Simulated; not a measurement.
# Sb4Ag2Ce2, r2SCAN +U: a self-consistent calculation at fixed positions

Program: an electronic-structure code (development build), plane waves with its own PAW datasets. The cell is strained, with displaced atoms. It was generated, and needn't be a real material.

## Input

Lengths are in Å, energies in eV and positions fractional. Keys for the starting density, mixing and convergence are left out.

```yaml
crystal:
  lattice:
    - [4.360178, -0.130423, 0.012388]
    - [-0.130423, 4.349244, -0.013353]
    - [0.030435, -0.032806, 11.030934]
  atoms:
    - { symbol: Sb, position: [0.768642, 0.248454, 0.021024] }
    - { symbol: Sb, position: [0.282841, 0.735604, 0.005942] }
    - { symbol: Ag, position: [0.713646, 0.22543, 0.486628] }
    - { symbol: Ag, position: [0.202836, 0.755869, 0.516733] }
    - { symbol: Sb, position: [0.216505, 0.222493, 0.687382] }
    - { symbol: Sb, position: [0.772198, 0.779692, 0.321023] }
    - { symbol: Ce, position: [0.256676, 0.259548, 0.247222] }
    - { symbol: Ce, position: [0.740948, 0.75485, 0.764072] }
kpoints:
  mp_grid: { grid: [4, 4, 2], shift: [0.0, 0.0, 0.0] }
magnetization:
  spin_polarized: false
scf:
  occupations: { method: fermi_dirac }
hamiltonian:
  pseudopotentials: { kind: paw }
  xc: r2scan
  hubbard:
    projectors: all-electron-ortho-atomic
    sites: [{ species: Ce, l: f, u_eff: 6.43 }]
basis:
  ecutwfc: 500
```

## Result

- Free energy: -54384.5478 eV per cell, -6798.0685 eV per atom (its zero depends on the PAW datasets)
- Energy extrapolated to zero smearing: -54384.4185 eV per cell
- Valence electrons: 122
- k-points at the start of the run: 20
- Spin: not polarised

Electrons near each atom are the smooth valence density's integral over a sphere (radii in Å: Sb 1.40, Ag 1.40, Ce 1.40). The spheres may overlap, only waves up to 11 Å⁻¹ are summed, and the values aren't ionic charges.

| Atom | Electrons |
|---|---|
| Sb 1 | 13.12 |
| Sb 2 | 13.11 |
| Ag 3 | 18.08 |
| Ag 4 | 18.07 |
| Sb 5 | 13.26 |
| Sb 6 | 13.28 |
| Ce 7 | 9.27 |
| Ce 8 | 9.26 |

Eigenvalues of the Hubbard occupation matrices (for one spin):

- Ce 7 4f: 0.00 0.00 0.00 0.01 0.01 0.01 0.45
- Ce 8 4f: 0.00 0.00 0.00 0.01 0.01 0.01 0.48

Long-wave Fourier components of the smooth valence density, as its integral over the cell times exp(-iG·r), in electrons:

| h k l | d, Å | Re | Im |
|---|---|---|---|
| 0 0 1 | 11.031 | -18.6 | -1.77 |
| 0 0 2 | 5.515 | 23.3 | -2.79 |
| 1 0 0 | 4.354 | 3.28 | 0.55 |
| 0 1 0 | 4.343 | 5.93 | 0.09 |
| 1 0 1 | 4.058 | 6.57 | 0.98 |
| 0 1 -1 | 4.049 | -7.83 | -0.56 |
| 1 0 -1 | 4.043 | -13.6 | -1.65 |
| 0 1 1 | 4.033 | -2.81 | 0.27 |
| 0 0 3 | 3.677 | 9.94 | -5.60 |
| 1 0 2 | 3.426 | -20.7 | -1.05 |
| 0 1 -2 | 3.422 | 11.9 | 0.61 |
| 1 0 -2 | 3.409 | 16.9 | 2.92 |
| 0 1 2 | 3.403 | -12.6 | 1.72 |
| 1 -1 0 | 3.171 | -15.2 | -0.06 |

This state isn't known to be the ground state.
